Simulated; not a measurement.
# Li4Se8Ga3, PBE: a self-consistent calculation at fixed positions

Program: an electronic-structure code (development build), plane waves with its own PAW datasets. The cell is a crystal's, with a point defect. It was generated, and needn't be a real material.

## Input

Lengths are in Å, energies in eV and positions fractional. Keys for the starting density, mixing and convergence are left out.

```yaml
crystal:
  lattice:
    - [6.72312, -0.002162, 0.005502]
    - [-0.002607, 7.935614, -0.062809]
    - [0.005263, -0.049831, 6.411972]
  atoms:
    - { symbol: Li, position: [0.380049, 0.877919, 0.106423] }
    - { symbol: Li, position: [0.58053, 0.140606, 0.65509] }
    - { symbol: Li, position: [0.101762, 0.391462, 0.622109] }
    - { symbol: Li, position: [0.861808, 0.60569, 0.160111] }
    - { symbol: Se, position: [0.945766, 0.59214, 0.485454] }
    - { symbol: Se, position: [0.10665, 0.374975, 0.027383] }
    - { symbol: Se, position: [0.569626, 0.114291, 0.009763] }
    - { symbol: Se, position: [0.418238, 0.860496, 0.50172] }
    - { symbol: Se, position: [0.070792, 0.904607, 0.987812] }
    - { symbol: Se, position: [0.923907, 0.159125, 0.470662] }
    - { symbol: Se, position: [0.422432, 0.36152, 0.493849] }
    - { symbol: Se, position: [0.555256, 0.602681, 0.021639] }
    - { symbol: Ga, position: [0.091993, 0.884489, 0.6282] }
    - { symbol: Ga, position: [0.433637, 0.403372, 0.104646] }
    - { symbol: Ga, position: [0.562608, 0.620326, 0.620544] }
kpoints:
  mp_grid: { grid: [3, 3, 3], shift: [0.0, 0.0, 0.5] }
magnetization:
  spin_polarized: false
scf:
  occupations: { method: fermi_dirac }
  lower_state_search: "off"
hamiltonian:
  pseudopotentials: { kind: paw }
  xc: pbe
basis:
  ecutwfc: 420
```

## Result

- Free energy: -55925.4117 eV per cell, -3728.3608 eV per atom (its zero depends on the PAW datasets)
- Energy extrapolated to zero smearing: -55925.2624 eV per cell
- Valence electrons: 179
- k-points at the start of the run: 14
- Spin: not polarised

Electrons near each atom are the smooth valence density's integral over a sphere (radii in Å: Li 1.40, Se 1.40, Ga 1.40). The spheres may overlap, only waves up to 11 Å⁻¹ are summed, and the values aren't ionic charges.

| Atom | Electrons |
|---|---|
| Li 1 | 3.15 |
| Li 2 | 3.07 |
| Li 3 | 3.43 |
| Li 4 | 3.20 |
| Se 5 | 15.06 |
| Se 6 | 14.95 |
| Se 7 | 14.91 |
| Se 8 | 15.17 |
| Se 9 | 14.95 |
| Se 10 | 14.78 |
| Se 11 | 15.15 |
| Se 12 | 15.73 |
| Ga 13 | 12.05 |
| Ga 14 | 13.10 |
| Ga 15 | 12.06 |

Long-wave Fourier components of the smooth valence density, as its integral over the cell times exp(-iG·r), in electrons:

| h k l | d, Å | Re | Im |
|---|---|---|---|
| 0 1 0 | 7.935 | -13.7 | 1.73 |
| 1 0 0 | 6.723 | -13.4 | -13.4 |
| 0 0 1 | 6.411 | -7.30 | 0.83 |
| 1 -1 0 | 5.131 | 17.0 | -5.27 |
| 1 1 0 | 5.128 | 16.9 | -1.63 |
| 0 1 -1 | 5.026 | 12.4 | -20.2 |
| 0 1 1 | 4.949 | -13.8 | -0.29 |
| 1 0 1 | 4.644 | -9.93 | -0.04 |
| 1 0 -1 | 4.636 | -11.2 | -7.53 |
| 1 -1 1 | 4.029 | 15.7 | 1.44 |
| 1 1 -1 | 4.022 | -8.25 | 6.03 |
| 1 1 1 | 3.987 | 3.65 | 22.9 |
| 1 -1 -1 | 3.984 | 4.93 | -1.47 |
| 0 2 0 | 3.967 | 11.3 | 11.1 |

This state isn't known to be the ground state.
